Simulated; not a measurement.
# Cd2Pb4S8, r2SCAN: a self-consistent calculation at fixed positions

Program: an electronic-structure code (development build), plane waves with its own PAW datasets. The cell is a known structure type with other elements put in, at an estimated volume. It was generated, and needn't be a real material.

## Input

Lengths are in Å, energies in eV and positions fractional. Keys for the starting density, mixing and convergence are left out.

```yaml
crystal:
  lattice:
    - [0.0, 5.489817, 5.489817]
    - [5.489817, 0.0, 5.489817]
    - [5.489817, 5.489817, 0.0]
  atoms:
    - { symbol: Cd, position: [0.0, 0.0, 0.0] }
    - { symbol: Cd, position: [0.25, 0.25, 0.25] }
    - { symbol: Pb, position: [0.625, 0.625, 0.625] }
    - { symbol: Pb, position: [0.125, 0.625, 0.625] }
    - { symbol: Pb, position: [0.625, 0.625, 0.125] }
    - { symbol: Pb, position: [0.625, 0.125, 0.625] }
    - { symbol: S, position: [0.386, 0.386, 0.386] }
    - { symbol: S, position: [0.408, 0.864, 0.864] }
    - { symbol: S, position: [0.386, 0.386, 0.842] }
    - { symbol: S, position: [0.864, 0.408, 0.864] }
    - { symbol: S, position: [0.842, 0.386, 0.386] }
    - { symbol: S, position: [0.864, 0.864, 0.864] }
    - { symbol: S, position: [0.386, 0.842, 0.386] }
    - { symbol: S, position: [0.864, 0.864, 0.408] }
kpoints:
  mp_grid: { grid: [3, 3, 3], shift: [0.0, 0.0, 0.0] }
magnetization:
  spin_polarized: false
scf:
  occupations: { method: fermi_dirac }
  lower_state_search: "off"
hamiltonian:
  pseudopotentials: { kind: paw }
  xc: r2scan
basis:
  ecutwfc: 500
```

## Result

- Free energy: -71469.5166 eV per cell, -5104.9655 eV per atom (its zero depends on the PAW datasets)
- Energy extrapolated to zero smearing: -71469.3798 eV per cell
- Valence electrons: 144
- k-points at the start of the run: 4
- Spin: not polarised

Electrons near each atom are the smooth valence density's integral over a sphere (radii in Å: Cd 1.40, Pb 1.40, S 1.32). The spheres may overlap, only waves up to 11 Å⁻¹ are summed, and the values aren't ionic charges.

| Atom | Electrons |
|---|---|
| Cd 1 | 18.65 |
| Cd 2 | 18.65 |
| Pb 3 | 12.11 |
| Pb 4 | 12.11 |
| Pb 5 | 12.11 |
| Pb 6 | 12.11 |
| S 7 | 5.40 |
| S 8 | 5.40 |
| S 9 | 5.40 |
| S 10 | 5.40 |
| S 11 | 5.40 |
| S 12 | 5.40 |
| S 13 | 5.40 |
| S 14 | 5.40 |

Long-wave Fourier components of the smooth valence density, as its integral over the cell times exp(-iG·r), in electrons:

| h k l | d, Å | Re | Im |
|---|---|---|---|
| 1 1 1 | 6.339 | -1.62 | -1.62 |
| 0 1 0 | 6.339 | -1.62 | 1.62 |
| 1 0 0 | 6.339 | -1.62 | 1.62 |
| 0 0 1 | 6.339 | -1.62 | 1.62 |
| 0 1 -1 | 3.882 | 31.4 | 0.00 |
| 1 0 -1 | 3.882 | 31.4 | 0.00 |
| 1 1 2 | 3.882 | 31.4 | 0.00 |
| 1 2 1 | 3.882 | 31.4 | 0.00 |
| 1 -1 0 | 3.882 | 31.4 | 0.00 |
| 2 1 1 | 3.882 | 31.4 | 0.00 |
| 0 1 2 | 3.311 | 25.2 | 25.2 |
| 0 2 1 | 3.311 | 25.2 | 25.2 |
| 1 0 2 | 3.311 | 25.2 | 25.2 |
| 1 2 2 | 3.311 | 25.2 | -25.2 |

This state isn't known to be the ground state.
